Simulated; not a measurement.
# Os2P4, r2SCAN: a self-consistent calculation at fixed positions

Program: an electronic-structure code (development build), plane waves with its own PAW datasets. The cell is a known structure type with other elements put in, at an estimated volume. It was generated, and needn't be a real material.

## Input

Lengths are in Å, energies in eV and positions fractional. Keys for the starting density, mixing and convergence are left out.

```yaml
crystal:
  lattice:
    - [5.13678037, 0.0, 0.0]
    - [0.0, 5.8757584, 0.0]
    - [0.0, 0.0, 2.85975775]
  atoms:
    - { symbol: Os, position: [0.0, 0.0, 0.0] }
    - { symbol: Os, position: [0.5, 0.5, 0.5] }
    - { symbol: P, position: [0.1701, 0.3671, 0.0] }
    - { symbol: P, position: [0.8299, 0.6329, 0.0] }
    - { symbol: P, position: [0.6701, 0.1329, 0.5] }
    - { symbol: P, position: [0.3299, 0.8671, 0.5] }
kpoints:
  mp_grid: { grid: [4, 3, 6], shift: [0.5, 0.5, 0.0] }
magnetization:
  spin_polarized: false
scf:
  occupations: { method: gaussian, width: 0.2667 }
  lower_state_search: "off"
hamiltonian:
  pseudopotentials: { kind: paw }
  xc: r2scan
basis:
  ecutwfc: 500
```

## Result

- Free energy: -25835.3551 eV per cell, -4305.8925 eV per atom (its zero depends on the PAW datasets)
- Energy extrapolated to zero smearing: -25835.3551 eV per cell
- Valence electrons: 52
- k-points at the start of the run: 16
- Spin: not polarised

Electrons near each atom are the smooth valence density's integral over a sphere (radii in Å: Os 1.40, P 1.39). The spheres may overlap, only waves up to 11 Å⁻¹ are summed, and the values aren't ionic charges.

| Atom | Electrons |
|---|---|
| Os 1 | 15.51 |
| Os 2 | 15.51 |
| P 3 | 5.08 |
| P 4 | 5.08 |
| P 5 | 5.08 |
| P 6 | 5.08 |

Long-wave Fourier components of the smooth valence density, as its integral over the cell times exp(-iG·r), in electrons:

| h k l | d, Å | Re | Im |
|---|---|---|---|
| 1 1 0 | 3.867 | 19.1 | 0.00 |
| 1 -1 0 | 3.867 | 19.1 | 0.00 |
| 0 2 0 | 2.938 | 17.1 | 0.00 |
| 0 1 1 | 2.571 | 12.2 | 0.00 |
| 0 1 -1 | 2.571 | 12.2 | 0.00 |
| 2 0 0 | 2.568 | 12.6 | 0.00 |
| 1 2 0 | 2.550 | 3.76 | 0.00 |
| 1 -2 0 | 2.550 | -3.76 | 0.00 |
| 1 0 1 | 2.499 | 17.0 | 0.00 |
| 1 0 -1 | 2.499 | 17.0 | 0.00 |
| 2 1 0 | 2.353 | -2.12 | 0.00 |
| 2 -1 0 | 2.353 | 2.12 | 0.00 |
| 1 1 1 | 2.299 | -2.00 | 0.00 |
| 1 1 -1 | 2.299 | -2.00 | 0.00 |

This state isn't known to be the ground state.
